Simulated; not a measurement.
# Ho2As2Rh3Ce, r2SCAN +U: a self-consistent calculation at fixed positions

Program: an electronic-structure code (development build), plane waves with its own PAW datasets. The cell is a stack of two films. It was generated, and needn't be a real material.

## Input

Lengths are in Å, energies in eV and positions fractional. Keys for the starting density, mixing and convergence are left out.

```yaml
crystal:
  lattice:
    - [4.086059, -0.081655, -0.02925]
    - [0.081655, -4.145397, -0.140041]
    - [-0.077061, 0.36895, 11.00617]
  atoms:
    - { symbol: Ho, position: [0.894529, 0.891618, 0.133718], spin: 4.0 }
    - { symbol: Ho, position: [0.405665, 0.378045, 0.394017], spin: 4.0 }
    - { symbol: As, position: [0.373685, 0.382266, 0.145495] }
    - { symbol: As, position: [0.868956, 0.878314, 0.394825] }
    - { symbol: Rh, position: [0.183697, 0.651483, 0.662908], spin: 1.0 }
    - { symbol: Rh, position: [0.724952, 0.177493, 0.669274], spin: 1.0 }
    - { symbol: Rh, position: [0.204475, 0.15518, 0.851613], spin: 1.0 }
    - { symbol: Ce, position: [0.682583, 0.630384, 0.860808], spin: 1.0 }
kpoints:
  mp_grid: { grid: [5, 4, 2], shift: [0.0, 0.0, 0.0] }
magnetization:
  spin_polarized: true
scf:
  occupations: { method: methfessel_paxton, width: 0.057 }
hamiltonian:
  pseudopotentials: { kind: paw }
  xc: r2scan
  hubbard:
    projectors: all-electron-ortho-atomic
    sites:
      - { species: Ce, l: f, u_eff: 5.1 }
      - { species: Ho, l: f, u_eff: 5.91 }
basis:
  ecutwfc: 500
```

## Result

- Free energy: -58232.2441 eV per cell, -7279.0305 eV per atom (its zero depends on the PAW datasets)
- Energy extrapolated to zero smearing: -58232.2444 eV per cell
- Valence electrons: 135
- k-points at the start of the run: 22
- Spin: collinear
- Total spin moment of the cell: about 9.1 μB

Electrons near each atom are the smooth valence density's integral over a sphere (radii in Å: Ho 1.40, As 1.40, Rh 1.40, Ce 1.40). The spheres may overlap, only waves up to 11 Å⁻¹ are summed, and the values aren't ionic charges. The spin moments are the program's own, from other spheres that don't overlap.

| Atom | Electrons | Spin moment, μB |
|---|---|---|
| Ho 1 | 18.72 | 4.04 |
| Ho 2 | 18.72 | 4.02 |
| As 3 | 14.25 | -0.03 |
| As 4 | 14.20 | -0.01 |
| Rh 5 | 16.01 | 0.95 |
| Rh 6 | 16.06 | 0.79 |
| Rh 7 | 16.24 | 0.34 |
| Ce 8 | 9.51 | -1.01 |

Long-wave Fourier components of the smooth valence density, as its integral over the cell times exp(-iG·r), in electrons:

| h k l | d, Å | Re | Im |
|---|---|---|---|
| 0 0 1 | 10.987 | -4.66 | 2.20 |
| 0 0 2 | 5.493 | -18.3 | -3.19 |
| 0 1 0 | 4.136 | 1.50 | -7.83 |
| 1 0 0 | 4.083 | 3.20 | -4.24 |
| 0 1 -1 | 3.959 | 2.13 | 0.22 |
| 1 0 -1 | 3.843 | 1.05 | -6.26 |
| 1 0 1 | 3.812 | 10.4 | 1.59 |
| 0 1 1 | 3.788 | 12.8 | 1.08 |
| 0 0 3 | 3.662 | -4.36 | -30.0 |
| 0 1 -2 | 3.416 | -9.69 | 5.14 |
| 1 0 -2 | 3.296 | -9.47 | 12.0 |
| 1 0 2 | 3.258 | 5.42 | -7.51 |
| 0 1 2 | 3.203 | 8.48 | 2.31 |
| 1 1 0 | 2.964 | 11.6 | 48.7 |

A later search on this cell and these settings reached a lower state, so the state above isn't the ground state. An open f shell has many self-consistent states, and a run often ends in a higher one.
